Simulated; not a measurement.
# ZnRh, a composed functional: a self-consistent calculation at fixed positions

Program: an electronic-structure code (development build), plane waves with its own PAW datasets. The cell is a known structure type with other elements put in, at an estimated volume. It was generated, and needn't be a real material.

## Input

Lengths are in Å, energies in eV and positions fractional. Keys for the starting density, mixing and convergence are left out.

```yaml
crystal:
  lattice:
    - [0.0, 2.3007328, 2.3007328]
    - [2.3007328, 0.0, 2.3007328]
    - [2.3007328, 2.3007328, 0.0]
  atoms:
    - { symbol: Zn, position: [0.0, 0.0, 0.0] }
    - { symbol: Rh, position: [0.5, 0.5, 0.5], spin: 1.0 }
kpoints:
  mp_grid: { grid: [7, 7, 7], shift: [0, 0, 0] }
magnetization:
  spin_polarized: true
scf:
  occupations: { method: fermi_dirac }
hamiltonian:
  pseudopotentials: { kind: paw }
  xc: { preset: r2scan0, exx: 0.219 }
basis:
  ecutwfc: 500
```

## Result

- Free energy: -9737.3545 eV per cell, -4868.6772 eV per atom (its zero depends on the PAW datasets)
- Energy extrapolated to zero smearing: -9737.3510 eV per cell
- Valence electrons: 29
- k-points at the start of the run: 20
- Spin: collinear
- Total spin moment of the cell: about 0.0 μB

Electrons near each atom are the smooth valence density's integral over a sphere (radii in Å: Zn 1.40, Rh 1.40). The spheres may overlap, only waves up to 11 Å⁻¹ are summed, and the values aren't ionic charges. The spin moments are the program's own, from other spheres that don't overlap.

| Atom | Electrons | Spin moment, μB |
|---|---|---|
| Zn 1 | 12.44 | 0.00 |
| Rh 2 | 16.75 | 0.01 |

Long-wave Fourier components of the smooth valence density, as its integral over the cell times exp(-iG·r), in electrons:

| h k l | d, Å | Re | Im |
|---|---|---|---|
| 0 0 1 | 2.657 | -1.76 | 0.00 |
| 0 1 0 | 2.657 | -1.76 | 0.00 |
| 1 0 0 | 2.657 | -1.76 | 0.00 |
| 1 1 1 | 2.657 | -1.76 | 0.00 |
| 0 1 1 | 2.301 | 15.3 | 0.00 |
| 1 0 1 | 2.301 | 15.3 | 0.00 |
| 1 1 0 | 2.301 | 15.3 | 0.00 |
| 0 1 -1 | 1.627 | 9.91 | 0.00 |
| 1 0 -1 | 1.627 | 9.91 | 0.00 |
| 1 1 2 | 1.627 | 9.91 | 0.00 |
| 1 2 1 | 1.627 | 9.91 | 0.00 |
| 1 -1 0 | 1.627 | 9.91 | 0.00 |
| 2 1 1 | 1.627 | 9.91 | 0.00 |
| 0 1 2 | 1.387 | 1.40 | 0.00 |

This state isn't known to be the ground state.
